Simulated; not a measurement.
# Y2MgH6, PBE: a self-consistent calculation at fixed positions

Program: an electronic-structure code (development build), plane waves with its own PAW datasets. The cell is a known structure type with other elements put in, at an estimated volume. It was generated, and needn't be a real material.

## Input

Lengths are in Å, energies in eV and positions fractional. Keys for the starting density, mixing and convergence are left out.

```yaml
crystal:
  lattice:
    - [5.310381, 0.0, 0.0]
    - [-2.65519, 4.598928, 0.0]
    - [0.0, 0.0, 3.954539]
  atoms:
    - { symbol: "Y", position: [0.3333, 0.6667, 0.2641] }
    - { symbol: "Y", position: [0.6667, 0.3333, 0.7359] }
    - { symbol: Mg, position: [0.0, 0.0, 0.0] }
    - { symbol: H, position: [0.8221, 0.1779, 0.243] }
    - { symbol: H, position: [0.8221, 0.6442, 0.243] }
    - { symbol: H, position: [0.3558, 0.1779, 0.243] }
    - { symbol: H, position: [0.1779, 0.8221, 0.757] }
    - { symbol: H, position: [0.6442, 0.8221, 0.757] }
    - { symbol: H, position: [0.1779, 0.3558, 0.757] }
kpoints:
  mp_grid: { grid: [4, 4, 5], shift: [0.0, 0.0, 0.5] }
magnetization:
  spin_polarized: false
scf:
  occupations: { method: fermi_dirac }
  lower_state_search: "off"
hamiltonian:
  pseudopotentials: { kind: paw }
  xc: pbe
basis:
  ecutwfc: 420
```

## Result

- Free energy: -9718.7166 eV per cell, -1079.8574 eV per atom (its zero depends on the PAW datasets)
- Energy extrapolated to zero smearing: -9718.6480 eV per cell
- Valence electrons: 38
- k-points at the start of the run: 27
- Spin: not polarised

Electrons near each atom are the smooth valence density's integral over a sphere (radii in Å: Y 1.40, Mg 1.40, H 0.66). The spheres may overlap, only waves up to 11 Å⁻¹ are summed, and the values aren't ionic charges.

| Atom | Electrons |
|---|---|
| Y 1 | 8.85 |
| Y 2 | 8.85 |
| Mg 3 | 9.32 |
| H 4 | 0.65 |
| H 5 | 0.65 |
| H 6 | 0.65 |
| H 7 | 0.65 |
| H 8 | 0.65 |
| H 9 | 0.65 |

Long-wave Fourier components of the smooth valence density, as its integral over the cell times exp(-iG·r), in electrons:

| h k l | d, Å | Re | Im |
|---|---|---|---|
| 0 1 0 | 4.599 | 1.14 | 0.00 |
| 1 0 0 | 4.599 | 1.14 | 0.00 |
| 1 -1 0 | 4.599 | 1.14 | 0.00 |
| 0 0 1 | 3.954 | 6.96 | 0.00 |
| 0 1 1 | 2.998 | 15.1 | 0.00 |
| 1 0 -1 | 2.998 | 15.1 | 0.00 |
| 1 -1 1 | 2.998 | 15.1 | 0.00 |
| 1 1 0 | 2.655 | 14.4 | 0.00 |
| 1 -2 0 | 2.655 | 14.4 | 0.00 |
| 2 -1 0 | 2.655 | 14.4 | 0.00 |
| 0 2 0 | 2.300 | 0.97 | 0.00 |
| 2 0 0 | 2.300 | 0.97 | 0.00 |
| 2 -2 0 | 2.300 | 0.98 | 0.00 |
| 1 1 1 | 2.204 | 5.42 | 0.00 |

This state isn't known to be the ground state.
